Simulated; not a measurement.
# H6WBa2Ir, HSE06: a self-consistent calculation at fixed positions

Program: an electronic-structure code (development build), plane waves with its own PAW datasets. The cell is a known structure type with other elements put in, then strained and with its atoms displaced. It was generated, and needn't be a real material.

## Input

Lengths are in Å, energies in eV and positions fractional. Keys for the starting density, mixing and convergence are left out.

```yaml
crystal:
  lattice:
    - [-0.007512, 4.076931, 4.019266]
    - [4.066825, -0.019977, 4.031731]
    - [4.074753, 4.097324, -0.027905]
  atoms:
    - { symbol: H, position: [0.779111, 0.237348, 0.209054] }
    - { symbol: H, position: [0.204313, 0.799606, 0.280684] }
    - { symbol: H, position: [0.189307, 0.775681, 0.798309] }
    - { symbol: H, position: [0.849754, 0.156293, 0.796111] }
    - { symbol: H, position: [0.24806, 0.214848, 0.765504] }
    - { symbol: H, position: [0.748794, 0.758821, 0.265299] }
    - { symbol: W, position: [0.00543, 0.990059, 0.005546] }
    - { symbol: Ba, position: [0.265694, 0.241814, 0.264615] }
    - { symbol: Ba, position: [0.7894, 0.719475, 0.713557] }
    - { symbol: Ir, position: [0.48461, 0.501194, 0.529849] }
kpoints:
  mp_grid: { grid: [2, 2, 2], shift: [0, 0, 0] }
magnetization:
  spin_polarized: false
scf:
  occupations: { method: fermi_dirac, width: 0.037 }
hamiltonian:
  pseudopotentials: { kind: paw }
  xc: hse06
basis:
  ecutwfc: 420
```

## Result

The hybrid ran on the mesh above. Its free energy and density were then corrected to a 4×4×4 mesh, by adding the change that a PBE run showed between the two meshes.

- Free energy: -34323.4745 eV per cell, -3432.3474 eV per atom (its zero depends on the PAW datasets)
- Valence electrons: 57
- k-points at the start of the run: 8
- Spin: not polarised

Electrons near each atom are the smooth valence density's integral over a sphere (radii in Å: H 0.66, W 1.40, Ba 1.40, Ir 1.40). The spheres may overlap, only waves up to 11 Å⁻¹ are summed, and the values aren't ionic charges.

| Atom | Electrons |
|---|---|
| H 1 | 0.66 |
| H 2 | 0.64 |
| H 3 | 0.70 |
| H 4 | 0.83 |
| H 5 | 0.65 |
| H 6 | 0.64 |
| W 7 | 12.80 |
| Ba 8 | 7.39 |
| Ba 9 | 7.42 |
| Ir 10 | 15.67 |

Long-wave Fourier components of the smooth valence density, as its integral over the cell times exp(-iG·r), in electrons:

| h k l | d, Å | Re | Im |
|---|---|---|---|
| 0 0 1 | 4.721 | -4.12 | 2.04 |
| 0 1 0 | 4.709 | -2.62 | 0.73 |
| 1 0 0 | 4.690 | -0.72 | -1.87 |
| 1 1 1 | 4.678 | -0.44 | 1.30 |
| 1 0 1 | 4.097 | 13.7 | -0.02 |
| 0 1 1 | 4.074 | 13.5 | -4.28 |
| 1 1 0 | 4.039 | 13.3 | 1.82 |
| 0 1 -1 | 2.891 | 21.7 | 1.93 |
| 1 1 2 | 2.889 | 21.0 | -1.90 |
| 1 -1 0 | 2.889 | 21.8 | -1.47 |
| 1 0 -1 | 2.874 | 20.9 | 1.05 |
| 1 2 1 | 2.863 | 21.1 | -0.08 |
| 2 1 1 | 2.862 | 21.5 | -0.47 |
| 1 0 2 | 2.474 | -1.26 | 1.99 |

A later search on this cell and these settings reached a state 4.8 meV per atom lower, so the state above isn't the ground state.
